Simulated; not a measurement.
# Cr4B2, a composed functional: a self-consistent calculation at fixed positions

Program: an electronic-structure code (development build), plane waves with its own PAW datasets. The cell matches entry 1009055 of the Crystallography Open Database, at 0.988 times its volume per atom.

## Input

Lengths are in Å, energies in eV and positions fractional. Keys for the starting density, mixing and convergence are left out.

```yaml
crystal:
  lattice:
    - [-2.58161947, 2.58161947, 2.14894304]
    - [2.58161947, -2.58161947, 2.14894304]
    - [2.58161947, 2.58161947, -2.14894304]
  atoms:
    - { symbol: Cr, position: [0.667, 0.167, 0.834] }
    - { symbol: Cr, position: [0.167, 0.333, 0.5] }
    - { symbol: Cr, position: [0.333, 0.833, 0.166] }
    - { symbol: Cr, position: [0.833, 0.667, 0.5] }
    - { symbol: B, position: [0.25, 0.25, 0.0] }
    - { symbol: B, position: [0.75, 0.75, 0.0] }
kpoints:
  mp_grid: { grid: [5, 5, 5], shift: [0.5, 0.5, 0.5] }
magnetization:
  spin_polarized: false
scf:
  occupations: { method: fermi_dirac }
  lower_state_search: "off"
hamiltonian:
  pseudopotentials: { kind: paw }
  xc:
    exchange: { pbe: { weight: 1.0, kappa: 0.791, mu: 0.2381 } }
    correlation: pbesol
basis:
  ecutwfc: 420
```

## Result

- Free energy: -13867.0132 eV per cell, -2311.1689 eV per atom (its zero depends on the PAW datasets)
- Energy extrapolated to zero smearing: -13866.9311 eV per cell
- Valence electrons: 62
- k-points at the start of the run: 18
- Spin: not polarised

Electrons near each atom are the smooth valence density's integral over a sphere (radii in Å: Cr 1.40, B 1.15). The spheres may overlap, only waves up to 11 Å⁻¹ are summed, and the values aren't ionic charges.

| Atom | Electrons |
|---|---|
| Cr 1 | 14.12 |
| Cr 2 | 14.12 |
| Cr 3 | 14.12 |
| Cr 4 | 14.12 |
| B 5 | 3.24 |
| B 6 | 3.24 |

Long-wave Fourier components of the smooth valence density, as its integral over the cell times exp(-iG·r), in electrons:

| h k l | d, Å | Re | Im |
|---|---|---|---|
| 0 0 1 | 3.651 | -6.94 | 0.00 |
| 1 -1 0 | 3.651 | -6.94 | 0.00 |
| 1 -1 1 | 2.582 | -14.8 | 0.00 |
| 1 -1 -1 | 2.582 | -14.8 | 0.00 |
| 1 1 -1 | 2.149 | 26.8 | 0.00 |
| 0 1 1 | 2.034 | 19.9 | 0.00 |
| 0 1 -2 | 2.034 | -19.9 | 0.00 |
| 1 0 1 | 2.034 | -19.9 | 0.00 |
| 1 0 -2 | 2.034 | 19.9 | 0.00 |
| 1 -2 0 | 2.034 | -19.9 | 0.00 |
| 1 -2 1 | 2.034 | 19.9 | 0.00 |
| 2 -1 0 | 2.034 | 19.9 | 0.00 |
| 2 -1 -1 | 2.034 | -19.9 | 0.00 |
| 0 2 -1 | 1.852 | -6.74 | 0.00 |

This state isn't known to be the ground state.
